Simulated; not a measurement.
# Zn4Mg4Ag4S4, PBE: a self-consistent calculation at fixed positions

Program: an electronic-structure code (development build), plane waves with its own PAW datasets. The cell is disordered. It was generated, and needn't be a real material.

## Input

Lengths are in Å, energies in eV and positions fractional. Keys for the starting density, mixing and convergence are left out.

```yaml
crystal:
  lattice:
    - [8.126115, -0.773076, -1.123497]
    - [0.531656, 6.876235, 0.625228]
    - [1.195296, -1.062648, 5.539577]
  atoms:
    - { symbol: Zn, position: [0.057574, 0.695197, 0.452854] }
    - { symbol: Zn, position: [0.519838, 0.557025, 0.111281] }
    - { symbol: Mg, position: [0.3475, 0.002898, 0.035472] }
    - { symbol: Mg, position: [0.199579, 0.409456, 0.133124] }
    - { symbol: Mg, position: [0.039776, 0.358453, 0.690756] }
    - { symbol: Mg, position: [0.603642, 0.19042, 0.745802] }
    - { symbol: Ag, position: [0.830401, 0.269199, 0.109806] }
    - { symbol: Ag, position: [0.69802, 0.536127, 0.504043] }
    - { symbol: Ag, position: [0.795383, 0.934954, 0.398785] }
    - { symbol: Ag, position: [0.416544, 0.849343, 0.478221] }
    - { symbol: S, position: [0.46935, 0.264972, 0.355531] }
    - { symbol: S, position: [0.906364, 0.667162, 0.054701] }
    - { symbol: S, position: [0.176898, 0.702957, 0.848782] }
    - { symbol: S, position: [0.384163, 0.463449, 0.725626] }
    - { symbol: Zn, position: [0.981461, 0.973335, 0.796171] }
    - { symbol: Zn, position: [0.678727, 0.828531, 0.873532] }
kpoints:
  mp_grid: { grid: [3, 3, 3], shift: [0.0, 0.0, 0.5] }
magnetization:
  spin_polarized: false
scf:
  occupations: { method: fermi_dirac }
  lower_state_search: "off"
hamiltonian:
  pseudopotentials: { kind: paw }
  xc: pbe
basis:
  ecutwfc: 420
```

## Result

- Free energy: -54940.0230 eV per cell, -3433.7514 eV per atom (its zero depends on the PAW datasets)
- Energy extrapolated to zero smearing: -54939.9227 eV per cell
- Valence electrons: 188
- k-points at the start of the run: 14
- Spin: not polarised

Electrons near each atom are the smooth valence density's integral over a sphere (radii in Å: Zn 1.40, Mg 1.40, Ag 1.40, S 1.32). The spheres may overlap, only waves up to 11 Å⁻¹ are summed, and the values aren't ionic charges.

| Atom | Electrons |
|---|---|
| Zn 1 | 11.11 |
| Zn 2 | 11.10 |
| Mg 3 | 8.78 |
| Mg 4 | 8.85 |
| Mg 5 | 8.80 |
| Mg 6 | 8.90 |
| Ag 7 | 17.93 |
| Ag 8 | 17.99 |
| Ag 9 | 17.95 |
| Ag 10 | 17.89 |
| S 11 | 5.24 |
| S 12 | 5.24 |
| S 13 | 5.37 |
| S 14 | 5.29 |
| Zn 15 | 11.14 |
| Zn 16 | 11.14 |

Long-wave Fourier components of the smooth valence density, as its integral over the cell times exp(-iG·r), in electrons:

| h k l | d, Å | Re | Im |
|---|---|---|---|
| 1 0 0 | 8.204 | -5.12 | 30.1 |
| 0 1 0 | 6.901 | -1.30 | 16.0 |
| 0 0 1 | 5.725 | -11.0 | -2.97 |
| 1 -1 0 | 5.341 | -3.66 | 11.1 |
| 1 1 0 | 5.223 | 5.48 | -1.88 |
| 1 0 1 | 4.903 | 10.3 | -3.00 |
| 0 1 -1 | 4.585 | 0.26 | -33.6 |
| 1 0 -1 | 4.511 | 1.74 | -12.7 |
| 0 1 1 | 4.246 | -2.43 | -16.2 |
| 1 -1 1 | 4.158 | 4.32 | 13.6 |
| 2 0 0 | 4.102 | -1.87 | 7.77 |
| 1 1 -1 | 3.863 | 8.72 | 0.61 |
| 1 1 1 | 3.853 | 1.13 | -4.11 |
| 1 -1 -1 | 3.694 | 0.44 | 6.66 |

This state isn't known to be the ground state.
